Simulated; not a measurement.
# Ce6O4Ge4, PBE: a self-consistent calculation at fixed positions

Program: an electronic-structure code (development build), plane waves with its own PAW datasets. The cell is a known structure type with other elements put in, then strained and with its atoms displaced. It was generated, and needn't be a real material.

## Input

Lengths are in Å, energies in eV and positions fractional. Keys for the starting density, mixing and convergence are left out.

```yaml
crystal:
  lattice:
    - [3.969502, 0.003903, -0.003212]
    - [0.003903, 3.966306, 0.000899]
    - [-0.014778, 0.004137, 18.216644]
  atoms:
    - { symbol: Ce, position: [0.504926, 0.001072, 0.183749] }
    - { symbol: Ce, position: [0.488256, 0.99366, 0.686232] }
    - { symbol: Ce, position: [0.004306, 0.498885, 0.313928] }
    - { symbol: Ce, position: [0.990765, 0.525678, 0.815684] }
    - { symbol: O, position: [0.026583, 0.004115, 0.251326] }
    - { symbol: O, position: [0.500713, 0.498887, 0.748895] }
    - { symbol: O, position: [0.491015, 0.496137, 0.251916] }
    - { symbol: O, position: [0.001353, 0.009933, 0.75461] }
    - { symbol: Ce, position: [0.007275, 0.998729, 0.999057] }
    - { symbol: Ce, position: [0.51389, 0.495722, 0.49723] }
    - { symbol: Ge, position: [0.003395, 0.498304, 0.590213] }
    - { symbol: Ge, position: [0.997248, 0.499067, 0.089595] }
    - { symbol: Ge, position: [0.495225, 0.994399, 0.904614] }
    - { symbol: Ge, position: [0.486173, 0.982499, 0.40713] }
kpoints:
  mp_grid: { grid: [5, 5, 1], shift: [0.0, 0.0, 0.5] }
magnetization:
  spin_polarized: false
scf:
  occupations: { method: fermi_dirac }
  lower_state_search: "off"
hamiltonian:
  pseudopotentials: { kind: paw }
  xc: pbe
basis:
  ecutwfc: 420
```

## Result

- Free energy: -58915.8425 eV per cell, -4208.2745 eV per atom (its zero depends on the PAW datasets)
- Energy extrapolated to zero smearing: -58915.5497 eV per cell
- Valence electrons: 152
- k-points at the start of the run: 13
- Spin: not polarised

Electrons near each atom are the smooth valence density's integral over a sphere (radii in Å: Ce 1.40, O 0.95, Ge 1.40). The spheres may overlap, only waves up to 11 Å⁻¹ are summed, and the values aren't ionic charges.

| Atom | Electrons |
|---|---|
| Ce 1 | 9.36 |
| Ce 2 | 9.38 |
| Ce 3 | 9.43 |
| Ce 4 | 9.44 |
| O 5 | 5.73 |
| O 6 | 5.72 |
| O 7 | 5.72 |
| O 8 | 5.73 |
| Ce 9 | 9.72 |
| Ce 10 | 9.73 |
| Ge 11 | 13.16 |
| Ge 12 | 13.20 |
| Ge 13 | 13.17 |
| Ge 14 | 13.21 |

Long-wave Fourier components of the smooth valence density, as its integral over the cell times exp(-iG·r), in electrons:

| h k l | d, Å | Re | Im |
|---|---|---|---|
| 0 0 1 | 18.217 | 0.20 | 0.11 |
| 0 0 2 | 9.108 | -9.53 | 1.53 |
| 0 0 3 | 6.072 | -0.71 | -0.56 |
| 0 0 4 | 4.554 | 2.99 | -1.91 |
| 1 0 0 | 3.970 | 0.02 | -2.34 |
| 0 1 0 | 3.966 | -0.02 | 1.97 |
| 1 0 -1 | 3.880 | 14.5 | 0.52 |
| 1 0 1 | 3.877 | 12.3 | 0.54 |
| 0 1 1 | 3.876 | 12.6 | 0.32 |
| 0 1 -1 | 3.875 | 14.1 | -0.55 |
| 0 0 5 | 3.643 | -0.41 | -1.31 |
| 1 0 -2 | 3.641 | 0.29 | 22.7 |
| 0 1 2 | 3.637 | -3.20 | 22.4 |
| 1 0 2 | 3.637 | 1.93 | -20.8 |

This state isn't known to be the ground state.
